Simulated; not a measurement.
# Sr3RhTa2O9, PBE +U: a self-consistent calculation at fixed positions

Program: an electronic-structure code (development build), plane waves with its own PAW datasets. The cell is a known structure type with other elements put in, at an estimated volume. It was generated, and needn't be a real material.

## Input

Lengths are in Å, energies in eV and positions fractional. Keys for the starting density, mixing and convergence are left out.

```yaml
crystal:
  lattice:
    - [5.653725, 0.0, 0.0]
    - [-2.826858, 4.896269, 0.0]
    - [0.0, 0.0, 6.946175]
  symmetry: { detect: false, time_reversal: true }
  atoms:
    - { symbol: Sr, position: [0.33333, 0.66667, 0.665] }
    - { symbol: Sr, position: [0.66667, 0.33333, 0.335] }
    - { symbol: Sr, position: [0.0, 0.0, 0.0] }
    - { symbol: Rh, position: [0.0, 0.0, 0.5], spin: 1.0 }
    - { symbol: Ta, position: [0.33333, 0.66667, 0.1776] }
    - { symbol: Ta, position: [0.66667, 0.33333, 0.8224] }
    - { symbol: O, position: [0.5, 0.0, 0.0] }
    - { symbol: O, position: [0.0, 0.5, 0.0] }
    - { symbol: O, position: [0.5, 0.5, 0.0] }
    - { symbol: O, position: [0.17082, 0.34164, 0.32515] }
    - { symbol: O, position: [0.65836, 0.82918, 0.32515] }
    - { symbol: O, position: [0.17082, 0.82918, 0.32515] }
    - { symbol: O, position: [0.34164, 0.17082, 0.67485] }
    - { symbol: O, position: [0.82918, 0.65836, 0.67485] }
    - { symbol: O, position: [0.82918, 0.17082, 0.67485] }
kpoints:
  mp_grid: { grid: [4, 4, 3], shift: [0.0, 0.0, 0.0] }
magnetization:
  spin_polarized: true
scf:
  occupations: { method: fermi_dirac }
hamiltonian:
  pseudopotentials: { kind: paw }
  xc: pbe
  hubbard:
    sites: [{ species: Rh, l: d, u_eff: 3.58 }]
    projectors: all-electron-ortho-atomic
basis:
  ecutwfc: 420
```

## Result

- Free energy: -42021.7417 eV per cell, -2801.4494 eV per atom (its zero depends on the PAW datasets)
- Energy extrapolated to zero smearing: -42021.7386 eV per cell
- Valence electrons: 127
- k-points at the start of the run: 26
- Spin: collinear
- Total spin moment of the cell: about 1.0 μB

Electrons near each atom are the smooth valence density's integral over a sphere (radii in Å: Sr 1.40, Rh 1.40, Ta 1.40, O 0.95). The spheres may overlap, only waves up to 11 Å⁻¹ are summed, and the values aren't ionic charges. The spin moments are the program's own, from other spheres that don't overlap.

| Atom | Electrons | Spin moment, μB |
|---|---|---|
| Sr 1 | 8.01 | 0.00 |
| Sr 2 | 8.01 | 0.00 |
| Sr 3 | 8.02 | 0.00 |
| Rh 4 | 16.59 | 0.68 |
| Ta 5 | 12.25 | 0.01 |
| Ta 6 | 12.25 | 0.01 |
| O 7 | 5.78 | 0.01 |
| O 8 | 5.78 | 0.00 |
| O 9 | 5.78 | 0.01 |
| O 10 | 5.79 | 0.04 |
| O 11 | 5.78 | -0.01 |
| O 12 | 5.79 | 0.04 |
| O 13 | 5.78 | -0.01 |
| O 14 | 5.79 | 0.04 |
| O 15 | 5.79 | 0.04 |

Eigenvalues of the Hubbard occupation matrices (spin up; spin down):

- Rh 4 4d: 0.34 0.97 0.98 0.98 0.98; 0.27 0.30 0.97 0.98 0.98

Long-wave Fourier components of the smooth valence density, as its integral over the cell times exp(-iG·r), in electrons:

| h k l | d, Å | Re | Im |
|---|---|---|---|
| 0 0 1 | 6.946 | -4.25 | 0.00 |
| 1 0 0 | 4.896 | 3.49 | 0.00 |
| 0 1 0 | 4.896 | 3.44 | 0.00 |
| 1 -1 0 | 4.896 | 3.44 | 0.00 |
| 1 0 1 | 4.002 | -26.9 | 0.00 |
| 1 0 -1 | 4.002 | -1.90 | 0.00 |
| 0 1 1 | 4.002 | -1.95 | 0.00 |
| 0 1 -1 | 4.002 | -26.8 | 0.00 |
| 1 -1 1 | 4.002 | -1.95 | 0.00 |
| 1 -1 -1 | 4.002 | -26.8 | 0.00 |
| 0 0 2 | 3.473 | 0.25 | 0.00 |
| 1 0 2 | 2.833 | 5.62 | 0.00 |
| 1 0 -2 | 2.833 | 22.0 | 0.00 |
| 0 1 2 | 2.833 | 22.1 | 0.00 |

This state isn't known to be the ground state.
